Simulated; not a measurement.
# Sb2IrCdI2S4, a composed functional: a self-consistent calculation at fixed positions

Program: an electronic-structure code (development build), plane waves with its own PAW datasets. The cell is a crystal's, with a point defect. It was generated, and needn't be a real material.

## Input

Lengths are in Å, energies in eV and positions fractional. Keys for the starting density, mixing and convergence are left out.

```yaml
crystal:
  lattice:
    - [0.013422, 4.142197, 0.012322]
    - [6.586735, -2.049232, -0.027206]
    - [0.182544, -0.029458, -9.864496]
  atoms:
    - { symbol: Sb, position: [0.277961, 0.571054, 0.310469] }
    - { symbol: Sb, position: [0.715506, 0.430208, 0.689917] }
    - { symbol: Ir, position: [0.996766, 0.003326, 0.498965] }
    - { symbol: Cd, position: [0.002983, 0.99578, 0.999945] }
    - { symbol: I, position: [0.361806, 0.725883, 0.928494] }
    - { symbol: I, position: [0.649182, 0.281508, 0.076246] }
    - { symbol: S, position: [0.921154, 0.842335, 0.25739] }
    - { symbol: S, position: [0.086146, 0.157783, 0.742138] }
    - { symbol: S, position: [0.362124, 0.709531, 0.560832] }
    - { symbol: S, position: [0.642524, 0.288289, 0.437993] }
kpoints:
  mp_grid: { grid: [5, 3, 2], shift: [0.5, 0.5, 0.5] }
magnetization:
  spin_polarized: false
scf:
  occupations: { method: methfessel_paxton, width: 0.2266 }
  lower_state_search: "off"
hamiltonian:
  pseudopotentials: { kind: paw }
  xc:
    exchange: { pbe: { weight: 1.0, kappa: 1.032, mu: 0.2383 } }
    correlation: pbe
basis:
  ecutwfc: 420
```

## Result

- Free energy: -51953.5059 eV per cell, -5195.3506 eV per atom (its zero depends on the PAW datasets)
- Energy extrapolated to zero smearing: -51953.5017 eV per cell
- Valence electrons: 125
- k-points at the start of the run: 15
- Spin: not polarised

Electrons near each atom are the smooth valence density's integral over a sphere (radii in Å: Sb 1.40, Ir 1.40, Cd 1.40, I 1.40, S 1.32). The spheres may overlap, only waves up to 11 Å⁻¹ are summed, and the values aren't ionic charges.

| Atom | Electrons |
|---|---|
| Sb 1 | 12.78 |
| Sb 2 | 12.77 |
| Ir 3 | 15.44 |
| Cd 4 | 18.69 |
| I 5 | 15.14 |
| I 6 | 15.12 |
| S 7 | 5.19 |
| S 8 | 5.18 |
| S 9 | 5.11 |
| S 10 | 5.11 |

Long-wave Fourier components of the smooth valence density, as its integral over the cell times exp(-iG·r), in electrons:

| h k l | d, Å | Re | Im |
|---|---|---|---|
| 0 0 1 | 9.864 | 10.5 | -0.56 |
| 0 1 0 | 6.592 | 7.52 | 0.35 |
| 0 1 1 | 5.537 | 10.3 | 1.22 |
| 0 1 -1 | 5.426 | 7.15 | 0.80 |
| 0 0 2 | 4.932 | 27.4 | -0.25 |
| 0 1 2 | 3.991 | 12.6 | 1.50 |
| 1 0 0 | 3.959 | 10.2 | 0.32 |
| 1 -1 0 | 3.944 | 8.46 | -0.19 |
| 0 1 -2 | 3.908 | 54.7 | 0.08 |
| 1 -1 -1 | 3.678 | -10.6 | -1.75 |
| 1 0 1 | 3.675 | -9.28 | -0.81 |
| 1 0 -1 | 3.673 | 0.24 | 0.45 |
| 1 -1 1 | 3.647 | -0.24 | -0.17 |
| 0 2 0 | 3.296 | 8.75 | 1.10 |

This state isn't known to be the ground state.
